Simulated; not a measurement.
# Sb4Pr2Pd2, r2SCAN: a self-consistent calculation at fixed positions

Program: an electronic-structure code (development build), plane waves with its own PAW datasets. The cell is strained, with displaced atoms. It was generated, and needn't be a real material.

## Input

Lengths are in Å, energies in eV and positions fractional. Keys for the starting density, mixing and convergence are left out.

```yaml
crystal:
  lattice:
    - [4.457775, -0.024465, 0.00323]
    - [-0.024465, 4.445901, 0.022126]
    - [0.007086, 0.048534, 9.676297]
  atoms:
    - { symbol: Sb, position: [0.753286, 0.246584, 0.496901] }
    - { symbol: Sb, position: [0.250302, 0.748624, 0.496412] }
    - { symbol: Sb, position: [0.248159, 0.263648, 0.658815] }
    - { symbol: Sb, position: [0.753396, 0.76419, 0.346257] }
    - { symbol: Pr, position: [0.253567, 0.245176, 0.266222] }
    - { symbol: Pr, position: [0.753061, 0.752499, 0.738947] }
    - { symbol: Pd, position: [0.762715, 0.259162, 0.001204] }
    - { symbol: Pd, position: [0.238825, 0.74607, 0.999341] }
kpoints:
  mp_grid: { grid: [4, 4, 2], shift: [0.0, 0.0, 0.0] }
magnetization:
  spin_polarized: false
scf:
  occupations: { method: fermi_dirac }
  lower_state_search: standard
hamiltonian:
  pseudopotentials: { kind: paw }
  xc: r2scan
basis:
  ecutwfc: 500
```

## Result

- Free energy: -53858.5954 eV per cell, -6732.3244 eV per atom (its zero depends on the PAW datasets)
- Energy extrapolated to zero smearing: -53858.2958 eV per cell
- Valence electrons: 122
- k-points at the start of the run: 20
- Spin: not polarised

Electrons near each atom are the smooth valence density's integral over a sphere (radii in Å: Sb 1.40, Pr 1.40, Pd 1.40). The spheres may overlap, only waves up to 11 Å⁻¹ are summed, and the values aren't ionic charges.

| Atom | Electrons |
|---|---|
| Sb 1 | 13.61 |
| Sb 2 | 13.61 |
| Sb 3 | 13.42 |
| Sb 4 | 13.51 |
| Pr 5 | 10.50 |
| Pr 6 | 10.46 |
| Pd 7 | 17.01 |
| Pd 8 | 17.01 |

Long-wave Fourier components of the smooth valence density, as its integral over the cell times exp(-iG·r), in electrons:

| h k l | d, Å | Re | Im |
|---|---|---|---|
| 0 0 1 | 9.676 | -11.3 | -0.37 |
| 0 0 2 | 4.838 | 27.3 | 1.78 |
| 1 0 0 | 4.458 | 2.78 | -0.04 |
| 0 1 0 | 4.446 | -0.62 | 0.00 |
| 0 1 1 | 4.055 | 0.93 | -1.72 |
| 1 0 1 | 4.051 | 4.38 | 0.20 |
| 1 0 -1 | 4.046 | -0.94 | -0.27 |
| 0 1 -1 | 4.024 | -3.75 | 1.70 |
| 0 1 2 | 3.290 | -16.6 | 2.08 |
| 1 0 2 | 3.281 | -12.9 | 0.51 |
| 1 0 -2 | 3.276 | 16.7 | 0.44 |
| 0 1 -2 | 3.257 | 14.2 | -1.07 |
| 0 0 3 | 3.225 | 27.8 | -2.40 |
| 1 -1 0 | 3.165 | -12.3 | 1.39 |

This state isn't known to be the ground state.
